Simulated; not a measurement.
# Pt3Cd3Gd3, a composed functional: a self-consistent calculation at fixed positions

Program: an electronic-structure code (development build), plane waves with its own PAW datasets. The cell is a known structure type with other elements put in, at an estimated volume. It was generated, and needn't be a real material.

## Input

Lengths are in Å, energies in eV and positions fractional. Keys for the starting density, mixing and convergence are left out.

```yaml
crystal:
  lattice:
    - [3.784768, 6.55541, 0.0]
    - [-3.784768, 6.55541, 0.0]
    - [0.0, 0.0, 3.915208]
  atoms:
    - { symbol: Pt, position: [0.0, 0.0, 0.5] }
    - { symbol: Cd, position: [0.245, 0.755, 0.0] }
    - { symbol: Cd, position: [0.755, 0.0, 0.0] }
    - { symbol: Cd, position: [0.0, 0.245, 0.0] }
    - { symbol: Gd, position: [0.585, 0.415, 0.5] }
    - { symbol: Gd, position: [0.415, 0.0, 0.5] }
    - { symbol: Gd, position: [0.0, 0.585, 0.5] }
    - { symbol: Pt, position: [0.3333, 0.3334, 0.0] }
    - { symbol: Pt, position: [0.6667, 0.6666, 0.0] }
kpoints:
  mp_grid: { grid: [3, 3, 5], shift: [0.0, 0.0, 0.5] }
magnetization:
  spin_polarized: false
scf:
  occupations: { method: fermi_dirac }
hamiltonian:
  pseudopotentials: { kind: paw }
  xc: { exchange: r2scan, correlation: pbe }
basis:
  ecutwfc: 500
```

## Result

- Free energy: -90427.2549 eV per cell, -10047.4728 eV per atom (its zero depends on the PAW datasets)
- Energy extrapolated to zero smearing: -90427.0667 eV per cell
- Valence electrons: 168
- k-points at the start of the run: 23 (the crystal's symmetry wasn't imposed)
- Spin: not polarised

Electrons near each atom are the smooth valence density's integral over a sphere (radii in Å: Pt 1.40, Cd 1.40, Gd 1.40). The spheres may overlap, only waves up to 11 Å⁻¹ are summed, and the values aren't ionic charges.

| Atom | Electrons |
|---|---|
| Pt 1 | 17.17 |
| Cd 2 | 18.92 |
| Cd 3 | 18.92 |
| Cd 4 | 18.92 |
| Gd 5 | 15.87 |
| Gd 6 | 15.87 |
| Gd 7 | 15.87 |
| Pt 8 | 17.09 |
| Pt 9 | 17.09 |

Long-wave Fourier components of the smooth valence density, as its integral over the cell times exp(-iG·r), in electrons:

| h k l | d, Å | Re | Im |
|---|---|---|---|
| 0 1 0 | 6.555 | 8.01 | 0.00 |
| 1 0 0 | 6.555 | 8.02 | 0.00 |
| 1 1 0 | 6.555 | 8.02 | 0.00 |
| 0 0 1 | 3.915 | 22.1 | 0.00 |
| 1 -1 0 | 3.785 | 9.40 | 6.17 |
| 1 2 0 | 3.785 | 9.40 | 6.17 |
| 2 1 0 | 3.785 | 9.41 | -6.17 |
| 0 1 1 | 3.361 | -0.49 | 0.00 |
| 0 1 -1 | 3.361 | -0.49 | 0.00 |
| 1 0 1 | 3.361 | -0.47 | 0.00 |
| 1 0 -1 | 3.361 | -0.48 | 0.00 |
| 1 1 1 | 3.361 | -0.48 | 0.00 |
| 1 1 -1 | 3.361 | -0.47 | 0.00 |
| 0 2 0 | 3.278 | 8.06 | 0.00 |

This state isn't known to be the ground state.
